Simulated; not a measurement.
# NaFeZr2F11, r2SCAN: a self-consistent calculation at fixed positions

Program: an electronic-structure code (development build), plane waves with its own PAW datasets. The cell is strained, with displaced atoms. It was generated, and needn't be a real material.

## Input

Lengths are in Å, energies in eV and positions fractional. Keys for the starting density, mixing and convergence are left out.

```yaml
crystal:
  lattice:
    - [4.61006, 3.4207, -0.002447]
    - [4.599386, -3.406329, -0.004948]
    - [3.485939, 0.002847, -7.056606]
  atoms:
    - { symbol: Na, position: [0.008614, 0.005539, 0.994565] }
    - { symbol: Fe, position: [0.000902, 0.999567, 0.500338] }
    - { symbol: Zr, position: [0.496031, 0.50199, 0.776907] }
    - { symbol: Zr, position: [0.49305, 0.495391, 0.234578] }
    - { symbol: F, position: [0.527034, 0.493602, 0.48396] }
    - { symbol: F, position: [0.297679, 0.687569, 0.011624] }
    - { symbol: F, position: [0.668774, 0.319604, 0.009503] }
    - { symbol: F, position: [0.26466, 0.215356, 0.347063] }
    - { symbol: F, position: [0.750639, 0.739756, 0.655699] }
    - { symbol: F, position: [0.260402, 0.264996, 0.902283] }
    - { symbol: F, position: [0.757562, 0.736521, 0.095275] }
    - { symbol: F, position: [0.225134, 0.795662, 0.689956] }
    - { symbol: F, position: [0.195031, 0.800896, 0.303606] }
    - { symbol: F, position: [0.773738, 0.190127, 0.318387] }
    - { symbol: F, position: [0.813069, 0.215459, 0.682635] }
kpoints:
  mp_grid: { grid: [4, 4, 3], shift: [0.0, 0.0, 0.5] }
magnetization:
  spin_polarized: false
scf:
  occupations: { method: fermi_dirac, width: 0.0137 }
  lower_state_search: "off"
hamiltonian:
  pseudopotentials: { kind: paw }
  xc: r2scan
basis:
  ecutwfc: 500
```

## Result

- Free energy: -23290.9918 eV per cell, -1552.7328 eV per atom (its zero depends on the PAW datasets)
- Energy extrapolated to zero smearing: -23290.9918 eV per cell
- Valence electrons: 126
- k-points at the start of the run: 26
- Spin: not polarised

Electrons near each atom are the smooth valence density's integral over a sphere (radii in Å: Na 1.40, Fe 1.40, Zr 1.40, F 0.96). The spheres may overlap, only waves up to 11 Å⁻¹ are summed, and the values aren't ionic charges.

| Atom | Electrons |
|---|---|
| Na 1 | 8.51 |
| Fe 2 | 15.40 |
| Zr 3 | 10.09 |
| Zr 4 | 10.02 |
| F 5 | 6.77 |
| F 6 | 6.77 |
| F 7 | 6.78 |
| F 8 | 6.74 |
| F 9 | 6.75 |
| F 10 | 6.77 |
| F 11 | 6.72 |
| F 12 | 6.75 |
| F 13 | 6.74 |
| F 14 | 6.75 |
| F 15 | 6.74 |

Long-wave Fourier components of the smooth valence density, as its integral over the cell times exp(-iG·r), in electrons:

| h k l | d, Å | Re | Im |
|---|---|---|---|
| 0 0 1 | 7.054 | -3.89 | -1.35 |
| 1 0 0 | 5.269 | -1.29 | -0.54 |
| 0 1 0 | 5.253 | 0.00 | -0.31 |
| 1 0 1 | 4.944 | -12.0 | -0.94 |
| 0 1 1 | 4.934 | -14.5 | -0.32 |
| 1 1 1 | 4.548 | -7.49 | 1.34 |
| 1 1 0 | 4.127 | 53.6 | -0.59 |
| 1 0 -1 | 3.744 | -5.44 | -4.06 |
| 0 1 -1 | 3.737 | -7.26 | 2.13 |
| 1 1 2 | 3.577 | 4.50 | 0.56 |
| 0 0 2 | 3.527 | 7.06 | 0.82 |
| 1 -1 0 | 3.413 | 33.0 | -4.72 |
| 1 0 2 | 3.410 | 37.7 | -1.03 |
| 0 1 2 | 3.408 | 37.6 | -0.23 |

This state isn't known to be the ground state.
